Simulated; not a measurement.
# Ho2Ce2Cl8, r2SCAN: a self-consistent calculation at fixed positions

Program: an electronic-structure code (development build), plane waves with its own PAW datasets. The cell is a known structure type with other elements put in, at an estimated volume. It was generated, and needn't be a real material.

## Input

Lengths are in Å, energies in eV and positions fractional. Keys for the starting density, mixing and convergence are left out.

```yaml
crystal:
  lattice:
    - [-0.533349, 0.0, 6.683925]
    - [7.006582, 0.0, 0.0]
    - [3.236617, 7.239606, 3.341962]
  atoms:
    - { symbol: Ho, position: [0.87901, 0.12901, 0.24198] }
    - { symbol: Ho, position: [0.12099, 0.87099, 0.75802] }
    - { symbol: Ce, position: [0.35628, 0.60628, 0.28744] }
    - { symbol: Ce, position: [0.64372, 0.39372, 0.71256] }
    - { symbol: Cl, position: [0.49157, 0.28591, 0.43614] }
    - { symbol: Cl, position: [0.07229, 0.77795, 0.43614] }
    - { symbol: Cl, position: [0.50843, 0.71409, 0.56386] }
    - { symbol: Cl, position: [0.92771, 0.22205, 0.56386] }
    - { symbol: Cl, position: [0.78732, 0.44772, 0.9203] }
    - { symbol: Cl, position: [0.29238, 0.13198, 0.9203] }
    - { symbol: Cl, position: [0.21268, 0.55228, 0.0797] }
    - { symbol: Cl, position: [0.70762, 0.86802, 0.0797] }
kpoints:
  mp_grid: { grid: [3, 3, 3], shift: [0.0, 0.0, 0.5] }
magnetization:
  spin_polarized: false
scf:
  occupations: { method: fermi_dirac }
  lower_state_search: standard
hamiltonian:
  pseudopotentials: { kind: paw }
  xc: r2scan
basis:
  ecutwfc: 500
```

## Result

- Free energy: -44527.1520 eV per cell, -3710.5960 eV per atom (its zero depends on the PAW datasets)
- Energy extrapolated to zero smearing: -44526.4140 eV per cell
- Valence electrons: 122
- k-points at the start of the run: 10
- Spin: not polarised

Electrons near each atom are the smooth valence density's integral over a sphere (radii in Å: Ho 1.40, Ce 1.40, Cl 1.28). The spheres may overlap, only waves up to 11 Å⁻¹ are summed, and the values aren't ionic charges.

| Atom | Electrons |
|---|---|
| Ho 1 | 18.88 |
| Ho 2 | 18.88 |
| Ce 3 | 9.63 |
| Ce 4 | 9.63 |
| Cl 5 | 6.31 |
| Cl 6 | 6.31 |
| Cl 7 | 6.31 |
| Cl 8 | 6.31 |
| Cl 9 | 6.34 |
| Cl 10 | 6.34 |
| Cl 11 | 6.34 |
| Cl 12 | 6.34 |

Long-wave Fourier components of the smooth valence density, as its integral over the cell times exp(-iG·r), in electrons:

| h k l | d, Å | Re | Im |
|---|---|---|---|
| 0 0 1 | 7.240 | -3.76 | 0.00 |
| 0 1 0 | 6.291 | 6.93 | 0.00 |
| 0 1 1 | 6.291 | -6.93 | 0.00 |
| 1 0 0 | 6.069 | 13.6 | 0.00 |
| 1 0 1 | 6.069 | 13.6 | 0.00 |
| 1 -1 -1 | 4.133 | -46.5 | 0.00 |
| 1 -1 1 | 4.133 | 46.5 | 0.00 |
| 0 1 2 | 3.971 | -11.7 | 0.00 |
| 0 1 -1 | 3.971 | 11.7 | 0.00 |
| 1 0 2 | 3.913 | -6.12 | 0.00 |
| 1 0 -1 | 3.913 | -6.12 | 0.00 |
| 1 1 0 | 3.911 | 44.0 | 0.00 |
| 1 1 2 | 3.911 | -44.0 | 0.00 |
| 0 0 2 | 3.620 | -19.6 | 0.00 |

This state isn't known to be the ground state.
